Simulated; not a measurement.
# Li4P2Cu2, PBE with spin-orbit coupling: a self-consistent calculation at fixed positions

Program: an electronic-structure code (development build), plane waves with its own PAW datasets. The cell is strained, with displaced atoms. It was generated, and needn't be a real material.

## Input

Lengths are in Å, energies in eV and positions fractional. Keys for the starting density, mixing and convergence are left out.

```yaml
crystal:
  lattice:
    - [2.008998, 3.485378, -0.056632]
    - [-2.028503, 3.496639, -0.13013]
    - [0.140345, -0.205898, 7.798804]
  atoms:
    - { symbol: Li, position: [0.330502, 0.331806, 0.585195] }
    - { symbol: Li, position: [0.68413, 0.676887, 0.417019] }
    - { symbol: Li, position: [0.317003, 0.347487, 0.878199] }
    - { symbol: Li, position: [0.689845, 0.673699, 0.096655] }
    - { symbol: P, position: [0.331838, 0.338684, 0.24747] }
    - { symbol: P, position: [0.668172, 0.664802, 0.765177] }
    - { symbol: Cu, position: [0.015178, 0.982185, 0.239609], spin: 1, spin_axis: [0.01799, -0.02639, 0.99949] }
    - { symbol: Cu, position: [0.970011, 0.027252, 0.777145], spin: 1, spin_axis: [0.01799, -0.02639, 0.99949] }
kpoints:
  mp_grid: { grid: [5, 5, 3], shift: [0.5, 0.5, 0.0] }
magnetization:
  noncollinear: true
  spin_orbit: true
scf:
  occupations: { method: fermi_dirac, width: 0.0687 }
hamiltonian:
  pseudopotentials: { kind: paw_fr }
  xc: pbe
basis:
  ecutwfc: 420
```

## Result

- Free energy: -15585.4468 eV per cell, -1948.1809 eV per atom (its zero depends on the PAW datasets)
- Energy extrapolated to zero smearing: -15585.4430 eV per cell
- Valence electrons: 60
- k-points at the start of the run: 75
- Spin: spinor wavefunctions, with every site's spin moment under 0.01 μB

Electrons near each atom are the smooth valence density's integral over a sphere (radii in Å: Li 1.40, P 1.39, Cu 1.40). The spheres may overlap, only waves up to 11 Å⁻¹ are summed, and the values aren't ionic charges.

| Atom | Electrons |
|---|---|
| Li 1 | 2.79 |
| Li 2 | 2.82 |
| Li 3 | 3.16 |
| Li 4 | 2.98 |
| P 5 | 4.70 |
| P 6 | 4.75 |
| Cu 7 | 18.75 |
| Cu 8 | 18.77 |

Long-wave Fourier components of the smooth valence density, as the integral over the cell of the density times exp(-iG·r), in electrons:

| h k l | d, Å | Re | Im |
|---|---|---|---|
| 0 0 1 | 7.787 | 4.28 | 0.11 |
| 0 0 2 | 3.893 | -33.8 | 3.86 |
| 0 1 0 | 3.499 | 24.1 | -0.69 |
| 1 1 0 | 3.487 | 23.9 | 0.93 |
| 1 0 0 | 3.487 | 24.9 | 1.55 |
| 0 1 -1 | 3.263 | -0.97 | 0.64 |
| 1 1 -1 | 3.248 | 3.45 | -0.14 |
| 1 0 1 | 3.188 | -0.13 | 0.04 |
| 1 0 -1 | 3.177 | 7.42 | 1.26 |
| 0 1 1 | 3.125 | 7.91 | -0.56 |
| 1 1 1 | 3.122 | 3.43 | -0.28 |
| 0 1 -2 | 2.681 | -27.0 | -1.24 |
| 1 1 -2 | 2.669 | -26.6 | -3.56 |
| 1 0 2 | 2.603 | -26.6 | 2.08 |

This state isn't known to be the ground state.
